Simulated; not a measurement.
# Ti2Ni2O4, PBE +U: a self-consistent calculation at fixed positions

Program: an electronic-structure code (development build), plane waves with its own PAW datasets. The cell is a known structure type with other elements put in, at an estimated volume. It was generated, and needn't be a real material.

## Input

Lengths are in Å, energies in eV and positions fractional. Keys for the starting density, mixing and convergence are left out.

```yaml
crystal:
  lattice:
    - [0.77193346, -1.36828257, -2.60139822]
    - [0.77193346, -4.51029461, 2.60139822]
    - [5.21002203, 2.93928859, 0.0]
  atoms:
    - { symbol: Ti, position: [0.0, 0.0, 0.0] }
    - { symbol: Ti, position: [0.5, 0.5, 0.0] }
    - { symbol: Ni, position: [0.0, 0.5, 0.5] }
    - { symbol: Ni, position: [0.5, 0.0, 0.5] }
    - { symbol: O, position: [0.0, 0.11111, 0.33333] }
    - { symbol: O, position: [0.5, 0.61111, 0.33333] }
    - { symbol: O, position: [0.0, 0.88889, 0.66667] }
    - { symbol: O, position: [0.5, 0.38889, 0.66667] }
kpoints:
  mp_grid: { grid: [6, 4, 3], shift: [0.0, 0.0, 0.0] }
magnetization:
  spin_polarized: true
scf:
  occupations: { method: cold, width: 0.0514 }
hamiltonian:
  pseudopotentials: { kind: paw }
  xc: pbe
  hubbard: { projectors: atomic, sites: [{ species: Ni, l: d, u_eff: 3.03 }] }
basis:
  ecutwfc: 420
```

## Result

- Free energy: -18946.1738 eV per cell, -2368.2717 eV per atom (its zero depends on the PAW datasets)
- Energy extrapolated to zero smearing: -18946.1737 eV per cell
- Valence electrons: 84
- k-points at the start of the run: 38 (the crystal's symmetry wasn't imposed)
- Spin: collinear
- Total spin moment of the cell: about -4.1 μB

Electrons near each atom are the smooth valence density's integral over a sphere (radii in Å: Ti 1.40, Ni 1.38, O 0.95). The spheres may overlap, only waves up to 11 Å⁻¹ are summed, and the values aren't ionic charges. The spin moments are the program's own, from other spheres that don't overlap.

| Atom | Electrons | Spin moment, μB |
|---|---|---|
| Ti 1 | 11.25 | -0.16 |
| Ti 2 | 11.25 | -0.16 |
| Ni 3 | 18.08 | -1.51 |
| Ni 4 | 18.08 | -1.51 |
| O 5 | 5.74 | -0.09 |
| O 6 | 5.74 | -0.09 |
| O 7 | 5.74 | -0.09 |
| O 8 | 5.74 | -0.09 |

Long-wave Fourier components of the smooth valence density, as its integral over the cell times exp(-iG·r), in electrons:

| h k l | d, Å | Re | Im |
|---|---|---|---|
| 0 0 1 | 5.719 | -23.7 | 0.00 |
| 0 0 2 | 2.859 | 31.4 | 0.00 |
| 1 -1 0 | 2.601 | 0.13 | 0.00 |
| 1 1 0 | 2.601 | 0.13 | 0.00 |
| 0 2 -1 | 2.601 | 0.14 | 0.00 |
| 1 -1 1 | 2.516 | 39.8 | 0.00 |
| 1 1 -1 | 2.516 | 39.8 | 0.00 |
| 0 2 0 | 2.516 | 39.8 | 0.00 |
| 1 -1 -1 | 2.243 | 20.9 | 0.00 |
| 1 1 1 | 2.243 | 20.9 | 0.00 |
| 0 2 -2 | 2.243 | 20.9 | 0.00 |
| 1 -1 2 | 2.088 | -23.5 | 0.00 |
| 0 2 1 | 2.088 | -23.5 | 0.00 |
| 1 1 -2 | 2.088 | -23.5 | 0.00 |

This state isn't known to be the ground state.
